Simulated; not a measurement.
# Os2Ga2Ce, r2SCAN: a self-consistent calculation at fixed positions

Program: an electronic-structure code (development build), plane waves with its own PAW datasets. The cell is a known structure type with other elements put in, at an estimated volume. It was generated, and needn't be a real material.

## Input

Lengths are in Å, energies in eV and positions fractional. Keys for the starting density, mixing and convergence are left out.

```yaml
crystal:
  lattice:
    - [0.0, 4.30311391, 0.0]
    - [4.30311391, 0.0, 0.0]
    - [2.15155645, 2.15155645, -5.08833632]
  atoms:
    - { symbol: Os, position: [0.75, 0.25, 0.5] }
    - { symbol: Os, position: [0.25, 0.75, 0.5] }
    - { symbol: Ga, position: [0.375, 0.375, 0.25] }
    - { symbol: Ga, position: [0.625, 0.625, 0.75] }
    - { symbol: Ce, position: [0.0, 0.0, 0.0] }
kpoints:
  mp_grid: { grid: [5, 5, 4], shift: [0.5, 0.5, 0.0] }
magnetization:
  spin_polarized: false
scf:
  occupations: { method: cold, width: 0.0378 }
  lower_state_search: standard
hamiltonian:
  pseudopotentials: { kind: paw }
  xc: r2scan
basis:
  ecutwfc: 500
```

## Result

- Free energy: -36966.5192 eV per cell, -7393.3038 eV per atom (its zero depends on the PAW datasets)
- Energy extrapolated to zero smearing: -36966.5187 eV per cell
- Valence electrons: 70
- k-points at the start of the run: 33
- Spin: not polarised

Electrons near each atom are the smooth valence density's integral over a sphere (radii in Å: Os 1.40, Ga 1.40, Ce 1.40). The spheres may overlap, only waves up to 11 Å⁻¹ are summed, and the values aren't ionic charges.

| Atom | Electrons |
|---|---|
| Os 1 | 14.87 |
| Os 2 | 14.87 |
| Ga 3 | 12.64 |
| Ga 4 | 12.64 |
| Ce 5 | 9.21 |

Long-wave Fourier components of the smooth valence density, as its integral over the cell times exp(-iG·r), in electrons:

| h k l | d, Å | Re | Im |
|---|---|---|---|
| 0 0 1 | 5.088 | -17.9 | 0.00 |
| 0 1 0 | 3.963 | -8.07 | 0.00 |
| 0 1 1 | 3.963 | -8.07 | 0.00 |
| 1 0 0 | 3.963 | -8.07 | 0.00 |
| 1 0 1 | 3.963 | -8.07 | 0.00 |
| 1 1 1 | 3.043 | 4.53 | 0.00 |
| 1 -1 0 | 3.043 | 4.54 | 0.00 |
| 0 1 2 | 2.664 | 15.5 | 0.00 |
| 1 0 2 | 2.664 | 15.5 | 0.00 |
| 0 1 -1 | 2.664 | 15.5 | 0.00 |
| 1 0 -1 | 2.664 | 15.5 | 0.00 |
| 1 1 0 | 2.611 | 18.9 | 0.00 |
| 1 1 2 | 2.611 | 18.9 | 0.00 |
| 1 -1 1 | 2.611 | 18.9 | 0.00 |

This state isn't known to be the ground state.
